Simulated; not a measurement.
# Bi2La2S8Be2, r2SCAN: a self-consistent calculation at fixed positions

Program: an electronic-structure code (development build), plane waves with its own PAW datasets. The cell is a known structure type with other elements put in, at an estimated volume. It was generated, and needn't be a real material.

## Input

Lengths are in Å, energies in eV and positions fractional. Keys for the starting density, mixing and convergence are left out.

```yaml
crystal:
  lattice:
    - [0.0, 6.283794, 0.0]
    - [7.540211, -3.141897, 0.0]
    - [1.529764, 0.0, -7.449763]
  atoms:
    - { symbol: Bi, position: [0.4535, 0.907, 0.2573] }
    - { symbol: Bi, position: [0.5465, 0.093, 0.7427] }
    - { symbol: La, position: [0.81908, 0.63816, 0.69226] }
    - { symbol: La, position: [0.18092, 0.36184, 0.30774] }
    - { symbol: S, position: [0.3411, 0.6822, 0.5497] }
    - { symbol: S, position: [0.6589, 0.3178, 0.4503] }
    - { symbol: S, position: [0.9657, 0.9314, 0.3195] }
    - { symbol: S, position: [0.0343, 0.0686, 0.6805] }
    - { symbol: S, position: [0.61098, 0.71916, 0.0688] }
    - { symbol: S, position: [0.89182, 0.28084, 0.9312] }
    - { symbol: S, position: [0.38902, 0.28084, 0.9312] }
    - { symbol: S, position: [0.10818, 0.71916, 0.0688] }
    - { symbol: Be, position: [0.8969, 0.7938, 0.1556] }
    - { symbol: Be, position: [0.1031, 0.2062, 0.8444] }
kpoints:
  mp_grid: { grid: [3, 3, 3], shift: [0.0, 0.0, 0.5] }
magnetization:
  spin_polarized: false
scf:
  occupations: { method: gaussian, width: 0.0139 }
  lower_state_search: "off"
hamiltonian:
  pseudopotentials: { kind: paw }
  xc: r2scan
basis:
  ecutwfc: 500
```

## Result

- Free energy: -44799.1392 eV per cell, -3199.9385 eV per atom (its zero depends on the PAW datasets)
- Energy extrapolated to zero smearing: -44799.1392 eV per cell
- Valence electrons: 104
- k-points at the start of the run: 10
- Spin: not polarised

Electrons near each atom are the smooth valence density's integral over a sphere (radii in Å: Bi 1.40, La 1.40, S 1.32, Be 1.31). The spheres may overlap, only waves up to 11 Å⁻¹ are summed, and the values aren't ionic charges.

| Atom | Electrons |
|---|---|
| Bi 1 | 12.65 |
| Bi 2 | 12.65 |
| La 3 | 7.91 |
| La 4 | 7.91 |
| S 5 | 5.28 |
| S 6 | 5.28 |
| S 7 | 5.49 |
| S 8 | 5.49 |
| S 9 | 5.46 |
| S 10 | 5.46 |
| S 11 | 5.46 |
| S 12 | 5.46 |
| Be 13 | 3.54 |
| Be 14 | 3.54 |

Long-wave Fourier components of the smooth valence density, as its integral over the cell times exp(-iG·r), in electrons:

| h k l | d, Å | Re | Im |
|---|---|---|---|
| 0 0 1 | 7.450 | -0.87 | 0.00 |
| 0 1 0 | 7.386 | 12.6 | 0.00 |
| 0 1 1 | 5.868 | 13.4 | 0.00 |
| 1 0 0 | 5.782 | -9.98 | 0.00 |
| 1 -1 0 | 5.782 | -9.98 | 0.00 |
| 0 1 -1 | 4.786 | -13.3 | 0.00 |
| 1 0 1 | 4.753 | -11.5 | 0.00 |
| 1 -1 -1 | 4.753 | -11.5 | 0.00 |
| 1 0 -1 | 4.403 | 12.6 | 0.00 |
| 1 -1 1 | 4.403 | 12.6 | 0.00 |
| 1 1 0 | 3.876 | -10.5 | 0.00 |
| 1 -2 0 | 3.876 | -10.5 | 0.00 |
| 0 0 2 | 3.725 | -17.0 | 0.00 |
| 0 2 0 | 3.693 | -9.05 | 0.00 |

This state isn't known to be the ground state.
